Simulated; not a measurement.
# YbNiGe2, a composed functional: a self-consistent calculation at fixed positions

Program: an electronic-structure code (development build), plane waves with its own PAW datasets. The cell is a crystal's, with a point defect. It was generated, and needn't be a real material.

## Input

Lengths are in Å, energies in eV and positions fractional. Keys for the starting density, mixing and convergence are left out.

```yaml
crystal:
  lattice:
    - [-0.098241, 3.881411, 0.029826]
    - [4.110672, -0.098241, 0.01474]
    - [1.988288, 1.855308, -4.91105]
  atoms:
    - { symbol: Yb, position: [0.060849, 0.029262, 0.996274] }
    - { symbol: Ni, position: [0.716259, 0.208879, 0.546134] }
    - { symbol: Ge, position: [0.41417, 0.367365, 0.229873] }
    - { symbol: Ge, position: [0.651264, 0.619873, 0.734812] }
kpoints:
  mp_grid: { grid: [5, 5, 4], shift: [0.0, 0.5, 0.0] }
magnetization:
  spin_polarized: false
scf:
  occupations: { method: gaussian, width: 0.0117 }
  lower_state_search: "off"
hamiltonian:
  pseudopotentials: { kind: paw }
  xc: { exchange: rpw86, correlation: lyp }
basis:
  ecutwfc: 420
```

## Result

- Free energy: -28374.7748 eV per cell, -7093.6937 eV per atom (its zero depends on the PAW datasets)
- Energy extrapolated to zero smearing: -28374.7747 eV per cell
- Valence electrons: 70
- k-points at the start of the run: 51
- Spin: not polarised

Electrons near each atom are the smooth valence density's integral over a sphere (radii in Å: Yb 1.40, Ni 1.38, Ge 1.40). The spheres may overlap, only waves up to 11 Å⁻¹ are summed, and the values aren't ionic charges.

| Atom | Electrons |
|---|---|
| Yb 1 | 22.13 |
| Ni 2 | 17.88 |
| Ge 3 | 13.10 |
| Ge 4 | 13.23 |

Long-wave Fourier components of the smooth valence density, as the integral over the cell of the density times exp(-iG·r), in electrons:

| h k l | d, Å | Re | Im |
|---|---|---|---|
| 0 0 1 | 4.933 | 5.24 | 5.12 |
| 0 1 0 | 3.802 | 6.75 | -18.6 |
| 0 1 1 | 3.781 | 3.12 | 9.65 |
| 1 0 0 | 3.628 | -1.77 | 10.9 |
| 1 0 1 | 3.590 | 1.11 | -19.7 |
| 1 -1 0 | 2.891 | 20.7 | -7.16 |
| 1 1 1 | 2.753 | 18.8 | -11.4 |
| 0 1 -1 | 2.577 | 20.3 | 6.70 |
| 0 1 2 | 2.557 | 22.2 | -10.7 |
| 1 0 -1 | 2.527 | 30.5 | -20.2 |
| 1 -1 -1 | 2.501 | 27.2 | -0.61 |
| 1 0 2 | 2.489 | 30.4 | 6.83 |
| 1 -1 1 | 2.488 | 25.4 | -6.50 |
| 0 0 2 | 2.466 | 7.91 | -9.81 |

This state isn't known to be the ground state. Spin polarisation was switched off, and a magnetic state may lie much lower.
